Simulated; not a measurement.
# P8O20, r2SCAN: a self-consistent calculation at fixed positions

Program: an electronic-structure code (development build), plane waves with its own PAW datasets. The cell is a slab in vacuum. It was generated, and needn't be a real material.

## Input

Lengths are in Å, energies in eV and positions fractional. Keys for the starting density, mixing and convergence are left out.

```yaml
crystal:
  lattice:
    - [4.956547, 0.0, 0.0]
    - [-2.021479, 4.52107, 0.0]
    - [0.0, 0.0, 28.076455]
  atoms:
    - { symbol: P, position: [0.12738, 0.867458, 0.08711] }
    - { symbol: P, position: [0.63685, 0.35091, 0.388055] }
    - { symbol: P, position: [0.299417, 0.689913, 0.178176] }
    - { symbol: P, position: [0.814107, 0.201518, 0.473038] }
    - { symbol: P, position: [0.643947, 0.856459, 0.027094] }
    - { symbol: P, position: [0.148011, 0.361933, 0.324011] }
    - { symbol: P, position: [0.274621, 0.191285, 0.236382] }
    - { symbol: P, position: [0.808393, 0.71186, 0.535698] }
    - { symbol: O, position: [0.300421, 0.198485, 0.096302] }
    - { symbol: O, position: [0.798246, 0.670024, 0.39791] }
    - { symbol: O, position: [0.625479, 0.857879, 0.161742] }
    - { symbol: O, position: [0.127343, 0.345434, 0.466258] }
    - { symbol: O, position: [0.782618, 0.182411, 0.015565] }
    - { symbol: O, position: [0.308379, 0.678527, 0.315381] }
    - { symbol: O, position: [0.623231, 0.343673, 0.249213] }
    - { symbol: O, position: [0.123683, 0.855439, 0.54403] }
    - { symbol: O, position: [0.31998, 0.731029, 0.048577] }
    - { symbol: O, position: [0.815915, 0.223144, 0.349101] }
    - { symbol: O, position: [0.168476, 0.862489, 0.215011] }
    - { symbol: O, position: [0.66334, 0.363708, 0.512419] }
    - { symbol: O, position: [0.802604, 0.723861, 0.067948] }
    - { symbol: O, position: [0.315551, 0.233142, 0.363355] }
    - { symbol: O, position: [0.186723, 0.385012, 0.19901] }
    - { symbol: O, position: [0.672693, 0.875139, 0.497182] }
    - { symbol: O, position: [0.068026, 0.641042, 0.133506] }
    - { symbol: O, position: [0.571673, 0.137817, 0.427433] }
    - { symbol: O, position: [0.08963, 0.132529, 0.283528] }
    - { symbol: O, position: [0.581091, 0.621932, 0.580384] }
kpoints:
  mp_grid: { grid: [4, 4, 1], shift: [0.0, 0.0, 0.0] }
magnetization:
  spin_polarized: false
scf:
  occupations: { method: fermi_dirac, width: 0.0329 }
  lower_state_search: "off"
hamiltonian:
  pseudopotentials: { kind: paw }
  xc: r2scan
basis:
  ecutwfc: 500
```

## Result

- Free energy: -17442.3725 eV per cell, -622.9419 eV per atom (its zero depends on the PAW datasets)
- Energy extrapolated to zero smearing: -17442.3321 eV per cell
- Valence electrons: 160
- k-points at the start of the run: 10
- Spin: not polarised

Electrons near each atom are the smooth valence density's integral over a sphere (radii in Å: P 1.39, O 0.95). The spheres may overlap, only waves up to 11 Å⁻¹ are summed, and the values aren't ionic charges.

| Atom | Electrons |
|---|---|
| P 1 | 8.08 |
| P 2 | 9.37 |
| P 3 | 8.77 |
| P 4 | 8.42 |
| P 5 | 7.46 |
| P 6 | 8.92 |
| P 7 | 8.43 |
| P 8 | 8.52 |
| O 9 | 5.78 |
| O 10 | 5.88 |
| O 11 | 5.77 |
| O 12 | 5.91 |
| O 13 | 5.76 |
| O 14 | 5.88 |
| O 15 | 5.71 |
| O 16 | 5.84 |
| O 17 | 5.92 |
| O 18 | 5.92 |
| O 19 | 5.99 |
| O 20 | 5.84 |
| O 21 | 5.98 |
| O 22 | 5.98 |
| O 23 | 6.12 |
| O 24 | 5.96 |
| O 25 | 5.93 |
| O 26 | 6.08 |
| O 27 | 6.09 |
| O 28 | 5.57 |

Long-wave Fourier components of the smooth valence density, as its integral over the cell times exp(-iG·r), in electrons:

| h k l | d, Å | Re | Im |
|---|---|---|---|
| 0 0 1 | 28.076 | -21.7 | -78.6 |
| 0 0 2 | 14.038 | 21.4 | -12.0 |
| 0 0 3 | 9.359 | -12.2 | -13.1 |
| 0 0 4 | 7.019 | 10.2 | -18.6 |
| 0 0 5 | 5.615 | -1.68 | 0.02 |
| 0 0 6 | 4.679 | 4.46 | -22.6 |
| 1 0 0 | 4.525 | -1.62 | 0.05 |
| 0 1 0 | 4.521 | -0.63 | -0.83 |
| 1 0 1 | 4.467 | -11.4 | -17.9 |
| 1 0 -1 | 4.467 | 20.4 | -11.0 |
| 0 1 1 | 4.464 | -2.75 | 15.3 |
| 0 1 -1 | 4.464 | 17.0 | 14.5 |
| 1 0 2 | 4.307 | -13.7 | 26.8 |
| 1 0 -2 | 4.307 | 4.26 | 29.1 |

This state isn't known to be the ground state.
